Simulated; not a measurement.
# Br4Be2, PBE: a self-consistent calculation at fixed positions

Program: an electronic-structure code (development build), plane waves with its own PAW datasets. The cell is a slab in vacuum. It was generated, and needn't be a real material.

## Input

Lengths are in Å, energies in eV and positions fractional. Keys for the starting density, mixing and convergence are left out.

```yaml
crystal:
  lattice:
    - [5.869551, 0.0, 0.0]
    - [2.788203, -5.707099, 0.0]
    - [0.0, 0.0, 16.378371]
  atoms:
    - { symbol: Br, position: [0.202883, 0.925278, 0.083013] }
    - { symbol: Br, position: [0.663544, 0.262144, 0.021199] }
    - { symbol: Br, position: [0.938072, 0.499113, 0.167679] }
    - { symbol: Br, position: [0.701222, 0.157599, 0.229563] }
    - { symbol: Be, position: [0.874528, 0.209735, 0.123938] }
    - { symbol: Be, position: [0.753952, 0.460838, 0.265162] }
kpoints:
  mp_grid: { grid: [4, 3, 1], shift: [0.0, 0.0, 0.0] }
magnetization:
  spin_polarized: false
scf:
  occupations: { method: fermi_dirac }
  lower_state_search: "off"
hamiltonian:
  pseudopotentials: { kind: paw }
  xc: pbe
basis:
  ecutwfc: 420
```

## Result

- Free energy: -11320.3437 eV per cell, -1886.7240 eV per atom (its zero depends on the PAW datasets)
- Energy extrapolated to zero smearing: -11320.2664 eV per cell
- Valence electrons: 32
- k-points at the start of the run: 7
- Spin: not polarised

Electrons near each atom are the smooth valence density's integral over a sphere (radii in Å: Br 1.40, Be 1.31). The spheres may overlap, only waves up to 11 Å⁻¹ are summed, and the values aren't ionic charges.

| Atom | Electrons |
|---|---|
| Br 1 | 6.09 |
| Br 2 | 6.11 |
| Br 3 | 6.19 |
| Br 4 | 6.17 |
| Be 5 | 2.69 |
| Be 6 | 1.83 |

Long-wave Fourier components of the smooth valence density, as its integral over the cell times exp(-iG·r), in electrons:

| h k l | d, Å | Re | Im |
|---|---|---|---|
| 0 0 1 | 16.378 | 18.3 | -20.0 |
| 0 0 2 | 8.189 | -1.36 | -15.4 |
| 0 1 0 | 5.707 | 1.36 | -9.25 |
| 0 0 3 | 5.460 | -2.98 | -2.20 |
| 0 1 1 | 5.389 | -3.30 | -4.44 |
| 0 1 -1 | 5.389 | 6.98 | -4.80 |
| 1 0 0 | 5.274 | 2.98 | 8.37 |
| 1 1 0 | 5.165 | 8.22 | -1.07 |
| 1 0 1 | 5.020 | 7.54 | -1.41 |
| 1 0 -1 | 5.020 | -4.85 | 5.76 |
| 1 1 1 | 4.926 | 5.66 | -4.30 |
| 1 1 -1 | 4.926 | 7.15 | 0.73 |
| 0 1 2 | 4.682 | 1.27 | 0.00 |
| 0 1 -2 | 4.682 | 4.16 | 1.26 |

This state isn't known to be the ground state.
